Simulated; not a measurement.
# Lu2Sc2S6, RPBE: a self-consistent calculation at fixed positions

Program: an electronic-structure code (development build), plane waves with its own PAW datasets. The cell is a known structure type with other elements put in, at an estimated volume. It was generated, and needn't be a real material.

## Input

Lengths are in Å, energies in eV and positions fractional. Keys for the starting density, mixing and convergence are left out.

```yaml
crystal:
  lattice:
    - [3.766203, 0.0, 0.0]
    - [1.883102, -6.081163, 0.0]
    - [0.0, 0.0, -9.219666]
  atoms:
    - { symbol: Lu, position: [0.7484, 0.5032, 0.75] }
    - { symbol: Lu, position: [0.2516, 0.4968, 0.25] }
    - { symbol: Sc, position: [0.0, 0.0, 0.0] }
    - { symbol: Sc, position: [0.0, 0.0, 0.5] }
    - { symbol: S, position: [0.35889, 0.28222, 0.9397] }
    - { symbol: S, position: [0.64111, 0.71778, 0.4397] }
    - { symbol: S, position: [0.64111, 0.71778, 0.0603] }
    - { symbol: S, position: [0.35889, 0.28222, 0.5603] }
    - { symbol: S, position: [0.08026, 0.83948, 0.75] }
    - { symbol: S, position: [0.91974, 0.16052, 0.25] }
kpoints:
  mp_grid: { grid: [5, 3, 2], shift: [0.0, 0.5, 0.5] }
magnetization:
  spin_polarized: false
scf:
  occupations: { method: fermi_dirac }
  lower_state_search: "off"
hamiltonian:
  pseudopotentials: { kind: paw }
  xc: rpbe
basis:
  ecutwfc: 420
```

## Result

- Free energy: -39221.7734 eV per cell, -3922.1773 eV per atom (its zero depends on the PAW datasets)
- Energy extrapolated to zero smearing: -39221.7728 eV per cell
- Valence electrons: 108
- k-points at the start of the run: 8
- Spin: not polarised

Electrons near each atom are the smooth valence density's integral over a sphere (radii in Å: Lu 1.40, Sc 1.40, S 1.32). The spheres may overlap, only waves up to 11 Å⁻¹ are summed, and the values aren't ionic charges.

| Atom | Electrons |
|---|---|
| Lu 1 | 22.66 |
| Lu 2 | 22.66 |
| Sc 3 | 9.58 |
| Sc 4 | 9.58 |
| S 5 | 5.39 |
| S 6 | 5.39 |
| S 7 | 5.39 |
| S 8 | 5.39 |
| S 9 | 5.46 |
| S 10 | 5.46 |

Long-wave Fourier components of the smooth valence density, as its integral over the cell times exp(-iG·r), in electrons:

| h k l | d, Å | Re | Im |
|---|---|---|---|
| 0 1 0 | 6.081 | -24.6 | 0.00 |
| 0 1 1 | 5.076 | -2.05 | 0.00 |
| 0 1 -1 | 5.076 | 2.05 | 0.00 |
| 0 0 2 | 4.610 | -20.9 | 0.00 |
| 0 1 2 | 3.674 | 46.5 | 0.00 |
| 0 1 -2 | 3.674 | 46.5 | 0.00 |
| 1 0 0 | 3.598 | 11.1 | 0.00 |
| 1 1 0 | 3.598 | 11.2 | 0.00 |
| 1 0 1 | 3.352 | -29.5 | 0.00 |
| 1 0 -1 | 3.352 | 29.5 | 0.00 |
| 1 1 1 | 3.352 | 29.5 | 0.00 |
| 1 1 -1 | 3.352 | -29.5 | 0.00 |
| 0 2 0 | 3.041 | 34.7 | 0.00 |
| 0 2 1 | 2.888 | -4.59 | 0.00 |

This state isn't known to be the ground state.
